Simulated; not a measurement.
# O8S2Cd2N, revPBE: a self-consistent calculation at fixed positions

Program: an electronic-structure code (development build), plane waves with its own PAW datasets. The cell is a crystal's, with a point defect. It was generated, and needn't be a real material.

## Input

Lengths are in Å, energies in eV and positions fractional. Keys for the starting density, mixing and convergence are left out.

```yaml
crystal:
  lattice:
    - [4.769175, 2.5e-05, 0.082174]
    - [2.5e-05, 4.848297, 0.00929]
    - [0.114699, 0.01291, 6.88387]
  atoms:
    - { symbol: O, position: [0.358913, 0.665014, 0.992008] }
    - { symbol: O, position: [0.62101, 0.171306, 0.499933] }
    - { symbol: S, position: [0.66216, 0.722164, 0.995296] }
    - { symbol: S, position: [0.339985, 0.236851, 0.507003] }
    - { symbol: O, position: [0.702129, 0.040061, 0.998645] }
    - { symbol: O, position: [0.30106, 0.545236, 0.496543] }
    - { symbol: Cd, position: [0.13561, 0.256639, 0.003266] }
    - { symbol: Cd, position: [0.847962, 0.74965, 0.508253] }
    - { symbol: O, position: [0.811839, 0.604077, 0.183213] }
    - { symbol: O, position: [0.822155, 0.602046, 0.812582] }
    - { symbol: O, position: [0.190331, 0.092683, 0.679862] }
    - { symbol: O, position: [0.194625, 0.099751, 0.319308] }
    - { symbol: "N", position: [0.866611, 0.289304, 0.318705] }
kpoints:
  mp_grid: { grid: [4, 4, 3], shift: [0.0, 0.0, 0.0] }
magnetization:
  spin_polarized: false
scf:
  occupations: { method: tetrahedron }
  lower_state_search: "off"
hamiltonian:
  pseudopotentials: { kind: paw }
  xc: revpbe
total_charge: -2
basis:
  ecutwfc: 420
```

## Result

- Free energy: -23230.0913 eV per cell, -1786.9301 eV per atom (its zero depends on the PAW datasets)
- Valence electrons: 107
- k-points at the start of the run: 26
- Spin: not polarised

Electrons near each atom are the smooth valence density's integral over a sphere (radii in Å: O 0.95, S 1.32, Cd 1.40, N 1.02). The spheres may overlap, only waves up to 11 Å⁻¹ are summed, and the values aren't ionic charges.

| Atom | Electrons |
|---|---|
| O 1 | 5.97 |
| O 2 | 6.17 |
| S 3 | 9.08 |
| S 4 | 9.86 |
| O 5 | 5.86 |
| O 6 | 5.92 |
| Cd 7 | 18.81 |
| Cd 8 | 18.79 |
| O 9 | 5.83 |
| O 10 | 5.88 |
| O 11 | 5.90 |
| O 12 | 5.80 |
| N 13 | 4.63 |

Long-wave Fourier components of the smooth valence density, as its integral over the cell times exp(-iG·r), in electrons:

| h k l | d, Å | Re | Im |
|---|---|---|---|
| 0 0 1 | 6.881 | -2.21 | -3.07 |
| 0 1 0 | 4.848 | -1.98 | -3.77 |
| 1 0 0 | 4.767 | 17.0 | 3.63 |
| 1 0 1 | 3.982 | 2.82 | -12.1 |
| 0 1 1 | 3.970 | -7.81 | -11.1 |
| 0 1 -1 | 3.956 | 2.00 | -12.9 |
| 1 0 -1 | 3.858 | -1.05 | -8.02 |
| 0 0 2 | 3.440 | 38.8 | 1.07 |
| 1 -1 0 | 3.399 | 25.3 | -0.14 |
| 1 1 0 | 3.399 | -27.9 | -5.56 |
| 1 1 1 | 3.080 | -4.71 | -22.1 |
| 1 -1 1 | 3.074 | 0.44 | 25.6 |
| 1 -1 -1 | 3.022 | -4.00 | 19.6 |
| 1 1 -1 | 3.016 | 1.42 | -18.0 |

This state isn't known to be the ground state.
